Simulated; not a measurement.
# Pd4Al2Ca4, a composed functional: a self-consistent calculation at fixed positions

Program: an electronic-structure code (development build), plane waves with its own PAW datasets. The cell is disordered. It was generated, and needn't be a real material.

## Input

Lengths are in Å, energies in eV and positions fractional. Keys for the starting density, mixing and convergence are left out.

```yaml
crystal:
  lattice:
    - [6.052502, 0.12212, 0.167708]
    - [2.17242, 8.025201, -2.023578]
    - [-0.865682, -0.097201, 5.189097]
  atoms:
    - { symbol: Pd, position: [0.138758, 0.440779, 0.768729] }
    - { symbol: Pd, position: [0.058993, 0.240619, 0.06832] }
    - { symbol: Pd, position: [0.419835, 0.063795, 0.680482] }
    - { symbol: Pd, position: [0.135066, 0.560813, 0.325386] }
    - { symbol: Al, position: [0.599387, 0.351909, 0.844554] }
    - { symbol: Al, position: [0.772285, 0.820645, 0.080053] }
    - { symbol: Ca, position: [0.314335, 0.759235, 0.040087] }
    - { symbol: Ca, position: [0.979605, 0.942161, 0.613647] }
    - { symbol: Ca, position: [0.645093, 0.190321, 0.274959] }
    - { symbol: Ca, position: [0.657671, 0.622934, 0.545209] }
kpoints:
  mp_grid: { grid: [3, 3, 4], shift: [0.0, 0.5, 0.5] }
magnetization:
  spin_polarized: false
scf:
  occupations: { method: fermi_dirac, width: 0.0324 }
  lower_state_search: "off"
hamiltonian:
  pseudopotentials: { kind: paw }
  xc: { exchange: { rpbe: 0.81, slater: 0.19 }, correlation: pbe }
basis:
  ecutwfc: 420
```

## Result

- Free energy: -36077.3486 eV per cell, -3607.7349 eV per atom (its zero depends on the PAW datasets)
- Energy extrapolated to zero smearing: -36077.3323 eV per cell
- Valence electrons: 118
- k-points at the start of the run: 18
- Spin: not polarised

Electrons near each atom are the smooth valence density's integral over a sphere (radii in Å: Pd 1.40, Al 1.40, Ca 1.40). The spheres may overlap, only waves up to 11 Å⁻¹ are summed, and the values aren't ionic charges.

| Atom | Electrons |
|---|---|
| Pd 1 | 17.07 |
| Pd 2 | 17.07 |
| Pd 3 | 17.05 |
| Pd 4 | 17.12 |
| Al 5 | 1.86 |
| Al 6 | 1.91 |
| Ca 7 | 8.45 |
| Ca 8 | 8.47 |
| Ca 9 | 8.47 |
| Ca 10 | 8.43 |

Long-wave Fourier components of the smooth valence density, as its integral over the cell times exp(-iG·r), in electrons:

| h k l | d, Å | Re | Im |
|---|---|---|---|
| 0 1 0 | 7.947 | -9.47 | -13.0 |
| 1 0 0 | 5.825 | 15.8 | -27.7 |
| 1 1 0 | 5.345 | -22.5 | 6.59 |
| 0 0 1 | 5.021 | -2.25 | 7.35 |
| 0 1 -1 | 4.875 | -3.43 | -22.5 |
| 1 -1 0 | 4.241 | -18.7 | 18.3 |
| 1 1 -1 | 4.196 | -1.19 | 3.04 |
| 0 2 0 | 3.973 | 8.65 | -16.1 |
| 1 0 -1 | 3.931 | 3.13 | -1.27 |
| 0 1 1 | 3.809 | 2.15 | -2.37 |
| 1 2 0 | 3.722 | 4.85 | 3.89 |
| 1 0 1 | 3.687 | 16.3 | -17.6 |
| 0 2 -1 | 3.624 | -14.4 | -11.3 |
| 1 2 -1 | 3.523 | 4.11 | -0.05 |

This state isn't known to be the ground state.
